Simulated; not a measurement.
# Rh3Ti3Ge3, a composed functional: a self-consistent calculation at fixed positions

Program: an electronic-structure code (development build), plane waves with its own PAW datasets. The cell is a known structure type with other elements put in, at an estimated volume. It was generated, and needn't be a real material.

## Input

Lengths are in Å, energies in eV and positions fractional. Keys for the starting density, mixing and convergence are left out.

```yaml
crystal:
  lattice:
    - [6.652654, 0.0, 0.0]
    - [-3.326327, 5.761371, 0.0]
    - [0.0, 0.0, 3.727622]
  atoms:
    - { symbol: Rh, position: [0.2585, 0.0, 0.5] }
    - { symbol: Rh, position: [0.7415, 0.7415, 0.5] }
    - { symbol: Rh, position: [0.0, 0.2585, 0.5] }
    - { symbol: Ti, position: [0.5863, 0.0, 0.0] }
    - { symbol: Ti, position: [0.4137, 0.4137, 0.0] }
    - { symbol: Ti, position: [0.0, 0.5863, 0.0] }
    - { symbol: Ge, position: [0.33333, 0.66667, 0.5] }
    - { symbol: Ge, position: [0.66667, 0.33333, 0.5] }
    - { symbol: Ge, position: [0.0, 0.0, 0.0] }
kpoints:
  mp_grid: { grid: [2, 2, 3], shift: [0, 0, 0] }
magnetization:
  spin_polarized: false
scf:
  occupations: { method: fermi_dirac }
hamiltonian:
  pseudopotentials: { kind: paw }
  xc:
    exchange: pbe
    correlation: pbe
    exx: { coeff: 0.225, omega: 0.164 }
basis:
  ecutwfc: 420
```

## Result

The hybrid ran on the mesh above. Its free energy and density were then corrected to a 3×3×5 mesh, by adding the change that a PBE run showed between the two meshes.

- Free energy: -39605.6102 eV per cell, -4400.6234 eV per atom (its zero depends on the PAW datasets)
- Valence electrons: 129
- k-points at the start of the run: 4
- Spin: not polarised

Electrons near each atom are the smooth valence density's integral over a sphere (radii in Å: Rh 1.40, Ti 1.40, Ge 1.40). The spheres may overlap, only waves up to 11 Å⁻¹ are summed, and the values aren't ionic charges.

| Atom | Electrons |
|---|---|
| Rh 1 | 16.44 |
| Rh 2 | 16.44 |
| Rh 3 | 16.44 |
| Ti 4 | 10.66 |
| Ti 5 | 10.66 |
| Ti 6 | 10.66 |
| Ge 7 | 13.41 |
| Ge 8 | 13.41 |
| Ge 9 | 13.41 |

Long-wave Fourier components of the smooth valence density, as the integral over the cell of the density times exp(-iG·r), in electrons:

| h k l | d, Å | Re | Im |
|---|---|---|---|
| 0 1 0 | 5.761 | 6.00 | 0.00 |
| 1 0 0 | 5.761 | 6.00 | 0.00 |
| 1 -1 0 | 5.761 | 6.00 | 0.00 |
| 0 0 1 | 3.728 | -23.1 | 0.00 |
| 1 1 0 | 3.326 | 8.18 | -9.69 |
| 1 -2 0 | 3.326 | 8.18 | -9.69 |
| 2 -1 0 | 3.326 | 8.18 | 9.69 |
| 0 1 1 | 3.130 | 4.60 | 0.00 |
| 0 1 -1 | 3.130 | 4.60 | 0.00 |
| 1 0 1 | 3.130 | 4.60 | 0.00 |
| 1 0 -1 | 3.130 | 4.60 | 0.00 |
| 1 -1 1 | 3.130 | 4.60 | 0.00 |
| 1 -1 -1 | 3.130 | 4.60 | 0.00 |
| 0 2 0 | 2.881 | 3.06 | 0.00 |

This state isn't known to be the ground state.
